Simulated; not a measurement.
# S4Al2Be, PBE0: a self-consistent calculation at fixed positions

Program: an electronic-structure code (development build), plane waves with its own PAW datasets. The cell is a known structure type with other elements put in, at an estimated volume. It was generated, and needn't be a real material.

## Input

Lengths are in Å, energies in eV and positions fractional. Keys for the starting density, mixing and convergence are left out.

```yaml
crystal:
  lattice:
    - [0.0, 5.33108, 0.0]
    - [5.33108, 0.0, 0.0]
    - [2.66554, 2.66554, -4.953535]
  atoms:
    - { symbol: S, position: [0.405, 0.405, 0.73] }
    - { symbol: S, position: [0.595, 0.135, 0.27] }
    - { symbol: S, position: [0.865, 0.865, 0.73] }
    - { symbol: S, position: [0.135, 0.595, 0.27] }
    - { symbol: Al, position: [0.75, 0.25, 0.5] }
    - { symbol: Al, position: [0.5, 0.5, 0.0] }
    - { symbol: Be, position: [0.0, 0.0, 0.0] }
kpoints:
  mp_grid: { grid: [2, 2, 2], shift: [0, 0, 0] }
magnetization:
  spin_polarized: false
scf:
  occupations: { method: methfessel_paxton, width: 0.0233 }
hamiltonian:
  pseudopotentials: { kind: paw }
  xc: pbe0
basis:
  ecutwfc: 420
```

## Result

The hybrid ran on the mesh above. Its free energy and density were then corrected to a 4×4×4 mesh, by adding the change that a PBE run showed between the two meshes.

- Free energy: -4786.8498 eV per cell, -683.8357 eV per atom (its zero depends on the PAW datasets)
- Valence electrons: 32
- k-points at the start of the run: 4
- Spin: not polarised

Electrons near each atom are the smooth valence density's integral over a sphere (radii in Å: S 1.32, Al 1.40, Be 1.31). The spheres may overlap, only waves up to 11 Å⁻¹ are summed, and the values aren't ionic charges.

| Atom | Electrons |
|---|---|
| S 1 | 5.50 |
| S 2 | 5.50 |
| S 3 | 5.50 |
| S 4 | 5.50 |
| Al 5 | 2.72 |
| Al 6 | 2.79 |
| Be 7 | 1.31 |

Long-wave Fourier components of the smooth valence density, as its integral over the cell times exp(-iG·r), in electrons:

| h k l | d, Å | Re | Im |
|---|---|---|---|
| 0 0 1 | 4.954 | -1.16 | 0.00 |
| 0 1 0 | 4.695 | -1.86 | -1.39 |
| 0 1 1 | 4.695 | -1.86 | 1.39 |
| 1 0 0 | 4.695 | -1.86 | 1.39 |
| 1 0 1 | 4.695 | -1.86 | -1.39 |
| 1 1 1 | 3.770 | 0.81 | 0.00 |
| 1 -1 0 | 3.770 | 0.81 | 0.00 |
| 1 1 0 | 3.000 | 1.32 | 10.5 |
| 1 1 2 | 3.000 | 1.32 | -10.5 |
| 1 -1 1 | 3.000 | 1.32 | 10.5 |
| 1 -1 -1 | 3.000 | 1.32 | -10.5 |
| 0 1 2 | 2.807 | 0.98 | -0.20 |
| 0 1 -1 | 2.807 | 0.98 | 0.20 |
| 1 0 2 | 2.807 | 0.98 | 0.20 |

This state isn't known to be the ground state.
